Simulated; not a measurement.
# Ba2BiYO6, PBE: a self-consistent calculation at fixed positions

Program: an electronic-structure code (development build), plane waves with its own PAW datasets. The cell is strained, with displaced atoms. It was generated, and needn't be a real material.

## Input

Lengths are in Å, energies in eV and positions fractional. Keys for the starting density, mixing and convergence are left out.

```yaml
crystal:
  lattice:
    - [0.040296, 4.229937, 4.182696]
    - [4.15326, -0.052043, 4.275034]
    - [4.198706, 4.367722, -0.09749]
  atoms:
    - { symbol: Ba, position: [0.25384, 0.247881, 0.274887] }
    - { symbol: Ba, position: [0.759666, 0.768773, 0.765782] }
    - { symbol: Bi, position: [0.993744, 0.997075, 0.99144] }
    - { symbol: "Y", position: [0.515836, 0.498619, 0.488075] }
    - { symbol: O, position: [0.772439, 0.229208, 0.249523] }
    - { symbol: O, position: [0.239015, 0.772513, 0.236581] }
    - { symbol: O, position: [0.25641, 0.736086, 0.774231] }
    - { symbol: O, position: [0.731224, 0.270953, 0.754633] }
    - { symbol: O, position: [0.249858, 0.248258, 0.756059] }
    - { symbol: O, position: [0.730664, 0.789483, 0.23739] }
kpoints:
  mp_grid: { grid: [4, 4, 4], shift: [0.5, 0.0, 0.5] }
magnetization:
  spin_polarized: false
scf:
  occupations: { method: fermi_dirac, width: 0.0419 }
  lower_state_search: "off"
hamiltonian:
  pseudopotentials: { kind: paw }
  xc: pbe
basis:
  ecutwfc: 420
```

## Result

- Free energy: -31557.1977 eV per cell, -3155.7198 eV per atom (its zero depends on the PAW datasets)
- Energy extrapolated to zero smearing: -31557.1977 eV per cell
- Valence electrons: 82
- k-points at the start of the run: 32
- Spin: not polarised

Electrons near each atom are the smooth valence density's integral over a sphere (radii in Å: Ba 1.40, Bi 1.40, Y 1.40, O 0.95). The spheres may overlap, only waves up to 11 Å⁻¹ are summed, and the values aren't ionic charges.

| Atom | Electrons |
|---|---|
| Ba 1 | 7.36 |
| Ba 2 | 7.36 |
| Bi 3 | 13.33 |
| Y 4 | 9.36 |
| O 5 | 5.72 |
| O 6 | 5.66 |
| O 7 | 5.72 |
| O 8 | 5.69 |
| O 9 | 5.65 |
| O 10 | 5.73 |

Long-wave Fourier components of the smooth valence density, as the integral over the cell of the density times exp(-iG·r), in electrons:

| h k l | d, Å | Re | Im |
|---|---|---|---|
| 0 0 1 | 5.014 | 5.09 | 0.02 |
| 0 1 0 | 4.942 | 5.84 | -0.08 |
| 1 1 1 | 4.868 | 3.46 | 1.39 |
| 1 0 0 | 4.806 | 3.11 | 1.03 |
| 1 0 1 | 4.321 | 17.0 | 0.53 |
| 1 1 0 | 4.274 | 17.1 | 1.35 |
| 0 1 1 | 4.155 | 17.0 | 0.74 |
| 0 1 -1 | 3.108 | 11.6 | 4.39 |
| 1 1 2 | 3.026 | 10.6 | 0.17 |
| 1 0 -1 | 2.980 | 10.6 | -0.11 |
| 1 2 1 | 2.979 | 10.4 | -1.31 |
| 2 1 1 | 2.974 | 10.2 | -3.47 |
| 1 -1 0 | 2.965 | 10.7 | 0.98 |
| 1 0 2 | 2.641 | 3.91 | 0.54 |

This state isn't known to be the ground state.
